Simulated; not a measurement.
# Hf2Zn4, a composed functional: a self-consistent calculation at fixed positions

Program: an electronic-structure code (development build), plane waves with its own PAW datasets. The cell is strained, with displaced atoms. It was generated, and needn't be a real material.

## Input

Lengths are in Å, energies in eV and positions fractional. Keys for the starting density, mixing and convergence are left out.

```yaml
crystal:
  lattice:
    - [0.149136, 3.648118, 3.521399]
    - [3.713139, -0.020666, 3.691202]
    - [3.672676, 3.777457, 0.019797]
  atoms:
    - { symbol: Hf, position: [0.002738, 0.010562, 0.027182] }
    - { symbol: Hf, position: [0.24887, 0.264532, 0.232839] }
    - { symbol: Zn, position: [0.692939, 0.592704, 0.611105] }
    - { symbol: Zn, position: [0.121418, 0.614544, 0.626441] }
    - { symbol: Zn, position: [0.561935, 0.615698, 0.1805] }
    - { symbol: Zn, position: [0.657936, 0.097298, 0.60251] }
kpoints:
  mp_grid: { grid: [5, 4, 4], shift: [0.5, 0.0, 0.0] }
magnetization:
  spin_polarized: false
scf:
  occupations: { method: fermi_dirac }
  lower_state_search: "off"
hamiltonian:
  pseudopotentials: { kind: paw }
  xc: { exchange: r2scan, correlation: pbe }
basis:
  ecutwfc: 500
```

## Result

- Free energy: -44762.3762 eV per cell, -7460.3960 eV per atom (its zero depends on the PAW datasets)
- Energy extrapolated to zero smearing: -44762.2952 eV per cell
- Valence electrons: 100
- k-points at the start of the run: 42
- Spin: not polarised

Electrons near each atom are the smooth valence density's integral over a sphere (radii in Å: Hf 1.40, Zn 1.40). The spheres may overlap, only waves up to 11 Å⁻¹ are summed, and the values aren't ionic charges.

| Atom | Electrons |
|---|---|
| Hf 1 | 23.93 |
| Hf 2 | 23.93 |
| Zn 3 | 11.63 |
| Zn 4 | 11.71 |
| Zn 5 | 11.65 |
| Zn 6 | 11.61 |

Long-wave Fourier components of the smooth valence density, as its integral over the cell times exp(-iG·r), in electrons:

| h k l | d, Å | Re | Im |
|---|---|---|---|
| 0 1 0 | 4.298 | 3.91 | -9.34 |
| 1 1 1 | 4.265 | 8.75 | -1.42 |
| 0 0 1 | 4.228 | 4.54 | -13.9 |
| 1 0 0 | 4.035 | 9.90 | -6.55 |
| 1 0 1 | 3.719 | -4.58 | -5.45 |
| 0 1 1 | 3.613 | 2.45 | -5.33 |
| 1 1 0 | 3.590 | 1.52 | 1.14 |
| 0 1 -1 | 2.639 | 31.7 | -3.36 |
| 1 1 2 | 2.633 | 29.9 | 0.28 |
| 1 2 1 | 2.618 | 30.6 | -6.34 |
| 1 -1 0 | 2.552 | 29.2 | 3.52 |
| 2 1 1 | 2.530 | 30.1 | 2.63 |
| 1 0 -1 | 2.481 | 30.3 | -10.8 |
| 1 0 2 | 2.264 | 21.8 | 15.8 |

This state isn't known to be the ground state.
